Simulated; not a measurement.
# Ge2Zn2P4, r2SCAN: a self-consistent calculation at fixed positions

Program: an electronic-structure code (development build), plane waves with its own PAW datasets. The cell matches entry 2310649 of the Crystallography Open Database, at 1.039 times its volume per atom.

## Input

Lengths are in Å, energies in eV and positions fractional. Keys for the starting density, mixing and convergence are left out.

```yaml
crystal:
  lattice:
    - [0.0, 5.530262, 0.0]
    - [5.530262, 0.0, 0.0]
    - [2.765131, 2.765131, -5.449232]
  atoms:
    - { symbol: Ge, position: [0.5, 0.5, 0.0] }
    - { symbol: Ge, position: [0.25, 0.75, 0.5] }
    - { symbol: Zn, position: [0.0, 0.0, 0.0] }
    - { symbol: Zn, position: [0.75, 0.25, 0.5] }
    - { symbol: P, position: [0.375, 0.389, 0.75] }
    - { symbol: P, position: [0.611, 0.125, 0.25] }
    - { symbol: P, position: [0.875, 0.861, 0.75] }
    - { symbol: P, position: [0.139, 0.625, 0.25] }
kpoints:
  mp_grid: { grid: [4, 4, 4], shift: [0.0, 0.0, 0.0] }
magnetization:
  spin_polarized: false
scf:
  occupations: { method: fermi_dirac }
  lower_state_search: "off"
hamiltonian:
  pseudopotentials: { kind: paw }
  xc: r2scan
basis:
  ecutwfc: 500
```

## Result

- Free energy: -18295.9886 eV per cell, -2286.9986 eV per atom (its zero depends on the PAW datasets)
- Energy extrapolated to zero smearing: -18295.9886 eV per cell
- Valence electrons: 72
- k-points at the start of the run: 13
- Spin: not polarised

Electrons near each atom are the smooth valence density's integral over a sphere (radii in Å: Ge 1.40, Zn 1.40, P 1.39). The spheres may overlap, only waves up to 11 Å⁻¹ are summed, and the values aren't ionic charges.

| Atom | Electrons |
|---|---|
| Ge 1 | 13.20 |
| Ge 2 | 13.20 |
| Zn 3 | 11.39 |
| Zn 4 | 11.39 |
| P 5 | 4.61 |
| P 6 | 4.61 |
| P 7 | 4.61 |
| P 8 | 4.61 |

Long-wave Fourier components of the smooth valence density, as its integral over the cell times exp(-iG·r), in electrons:

| h k l | d, Å | Re | Im |
|---|---|---|---|
| 0 1 0 | 4.932 | -1.94 | 1.94 |
| 0 1 1 | 4.932 | -1.94 | -1.94 |
| 1 0 0 | 4.932 | -1.94 | -1.94 |
| 1 0 1 | 4.932 | -1.94 | 1.94 |
| 1 1 0 | 3.177 | 37.3 | 8.08 |
| 1 1 2 | 3.177 | 37.3 | -8.08 |
| 1 -1 1 | 3.177 | 37.3 | 8.08 |
| 1 -1 -1 | 3.177 | 37.3 | -8.08 |
| 0 1 2 | 3.036 | -0.91 | 0.91 |
| 0 1 -1 | 3.036 | -0.91 | -0.91 |
| 1 0 2 | 3.036 | -0.91 | -0.91 |
| 1 0 -1 | 3.036 | -0.91 | 0.91 |
| 0 2 1 | 2.765 | 28.7 | 0.00 |
| 2 0 1 | 2.765 | 28.7 | 0.00 |

This state isn't known to be the ground state.
